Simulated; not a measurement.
# Eu2Si2O7, r2SCAN: a self-consistent calculation at fixed positions

Program: an electronic-structure code (development build), plane waves with its own PAW datasets. The cell is a known structure type with other elements put in, at an estimated volume. It was generated, and needn't be a real material.

## Input

Lengths are in Å, energies in eV and positions fractional. Keys for the starting density, mixing and convergence are left out.

```yaml
crystal:
  lattice:
    - [3.53837, 4.623114, 0.0]
    - [3.53837, -4.623114, 0.0]
    - [1.024285, 0.0, -4.823025]
  atoms:
    - { symbol: Eu, position: [0.30718, 0.69282, 0.0] }
    - { symbol: Eu, position: [0.69282, 0.30718, 0.0] }
    - { symbol: Si, position: [0.2196, 0.2196, 0.5879] }
    - { symbol: Si, position: [0.7804, 0.7804, 0.4121] }
    - { symbol: O, position: [0.0, 0.0, 0.5] }
    - { symbol: O, position: [0.3832, 0.3832, 0.2844] }
    - { symbol: O, position: [0.6168, 0.6168, 0.7156] }
    - { symbol: O, position: [0.3877, 0.0857, 0.78] }
    - { symbol: O, position: [0.9143, 0.6123, 0.22] }
    - { symbol: O, position: [0.6123, 0.9143, 0.22] }
    - { symbol: O, position: [0.0857, 0.3877, 0.78] }
kpoints:
  mp_grid: { grid: [3, 3, 4], shift: [0.0, 0.0, 0.5] }
magnetization:
  spin_polarized: false
scf:
  occupations: { method: fermi_dirac, width: 0.1142 }
  lower_state_search: standard
hamiltonian:
  pseudopotentials: { kind: paw }
  xc: r2scan
basis:
  ecutwfc: 500
```

## Result

- Free energy: -22821.9992 eV per cell, -2074.7272 eV per atom (its zero depends on the PAW datasets)
- Energy extrapolated to zero smearing: -22821.9883 eV per cell
- Valence electrons: 84
- k-points at the start of the run: 12
- Spin: not polarised

Electrons near each atom are the smooth valence density's integral over a sphere (radii in Å: Eu 1.40, Si 1.40, O 0.95). The spheres may overlap, only waves up to 11 Å⁻¹ are summed, and the values aren't ionic charges.

| Atom | Electrons |
|---|---|
| Eu 1 | 14.70 |
| Eu 2 | 14.70 |
| Si 3 | 5.99 |
| Si 4 | 5.99 |
| O 5 | 5.90 |
| O 6 | 5.83 |
| O 7 | 5.83 |
| O 8 | 5.81 |
| O 9 | 5.81 |
| O 10 | 5.81 |
| O 11 | 5.81 |

Long-wave Fourier components of the smooth valence density, as the integral over the cell of the density times exp(-iG·r), in electrons:

| h k l | d, Å | Re | Im |
|---|---|---|---|
| 0 1 0 | 5.541 | -10.4 | 0.00 |
| 1 0 0 | 5.541 | -10.4 | 0.00 |
| 0 0 1 | 4.823 | 18.6 | 0.00 |
| 1 -1 0 | 4.623 | -5.70 | 0.00 |
| 0 1 1 | 3.981 | -5.36 | 0.00 |
| 1 0 1 | 3.981 | -5.36 | 0.00 |
| 1 1 0 | 3.461 | 5.41 | 0.00 |
| 0 1 -1 | 3.371 | -16.8 | 0.00 |
| 1 0 -1 | 3.371 | -16.8 | 0.00 |
| 1 -1 1 | 3.337 | -25.7 | 0.00 |
| 1 -1 -1 | 3.337 | -25.7 | 0.00 |
| 1 1 1 | 3.138 | 25.6 | 0.00 |
| 1 -2 0 | 2.816 | 12.6 | 0.00 |
| 2 -1 0 | 2.816 | 12.6 | 0.00 |

This state isn't known to be the ground state. Spin polarisation was switched off, and a magnetic state may lie much lower.
